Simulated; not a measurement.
# Re2F2I2, PBE: a self-consistent calculation at fixed positions

Program: an electronic-structure code (development build), plane waves with its own PAW datasets. The cell is disordered. It was generated, and needn't be a real material.

## Input

Lengths are in Å, energies in eV and positions fractional. Keys for the starting density, mixing and convergence are left out.

```yaml
crystal:
  lattice:
    - [4.774888, 1.847993, 0.290729]
    - [-0.870657, 4.834963, 1.311536]
    - [0.134085, 0.169865, 5.15531]
  atoms:
    - { symbol: Re, position: [0.190209, 0.187191, 0.481422] }
    - { symbol: Re, position: [0.202966, 0.554502, 0.87411] }
    - { symbol: F, position: [0.751867, 0.169606, 0.747376] }
    - { symbol: F, position: [0.839788, 0.991991, 0.12211] }
    - { symbol: I, position: [0.698134, 0.775136, 0.585941] }
    - { symbol: I, position: [0.680442, 0.45244, 0.195516] }
kpoints:
  mp_grid: { grid: [4, 4, 4], shift: [0.5, 0.0, 0.5] }
magnetization:
  spin_polarized: false
scf:
  occupations: { method: fermi_dirac }
  lower_state_search: "off"
hamiltonian:
  pseudopotentials: { kind: paw }
  xc: pbe
basis:
  ecutwfc: 420
```

## Result

- Free energy: -38365.3228 eV per cell, -6394.2205 eV per atom (its zero depends on the PAW datasets)
- Energy extrapolated to zero smearing: -38365.2084 eV per cell
- Valence electrons: 78
- k-points at the start of the run: 32
- Spin: not polarised

Electrons near each atom are the smooth valence density's integral over a sphere (radii in Å: Re 1.40, F 0.96, I 1.40). The spheres may overlap, only waves up to 11 Å⁻¹ are summed, and the values aren't ionic charges.

| Atom | Electrons |
|---|---|
| Re 1 | 13.02 |
| Re 2 | 13.07 |
| F 3 | 6.63 |
| F 4 | 6.63 |
| I 5 | 14.94 |
| I 6 | 14.98 |

Long-wave Fourier components of the smooth valence density, as its integral over the cell times exp(-iG·r), in electrons:

| h k l | d, Å | Re | Im |
|---|---|---|---|
| 1 0 0 | 5.023 | 1.08 | 14.9 |
| 0 0 1 | 4.943 | -5.92 | 3.15 |
| 0 1 0 | 4.795 | -7.69 | -2.80 |
| 0 1 1 | 4.036 | -19.7 | 3.99 |
| 1 1 0 | 3.829 | -2.28 | 0.40 |
| 1 0 1 | 3.593 | 9.62 | 2.24 |
| 1 1 1 | 3.471 | 7.43 | 6.90 |
| 1 0 -1 | 3.457 | -4.78 | -1.85 |
| 1 -1 0 | 3.194 | 12.7 | 8.66 |
| 0 1 -1 | 3.051 | -3.41 | -2.69 |
| 1 -1 -1 | 2.898 | -0.16 | 8.54 |
| 1 1 -1 | 2.719 | 27.6 | 19.1 |
| 2 0 0 | 2.512 | -29.4 | -15.3 |
| 1 -1 1 | 2.509 | -26.3 | -6.51 |

This state isn't known to be the ground state.
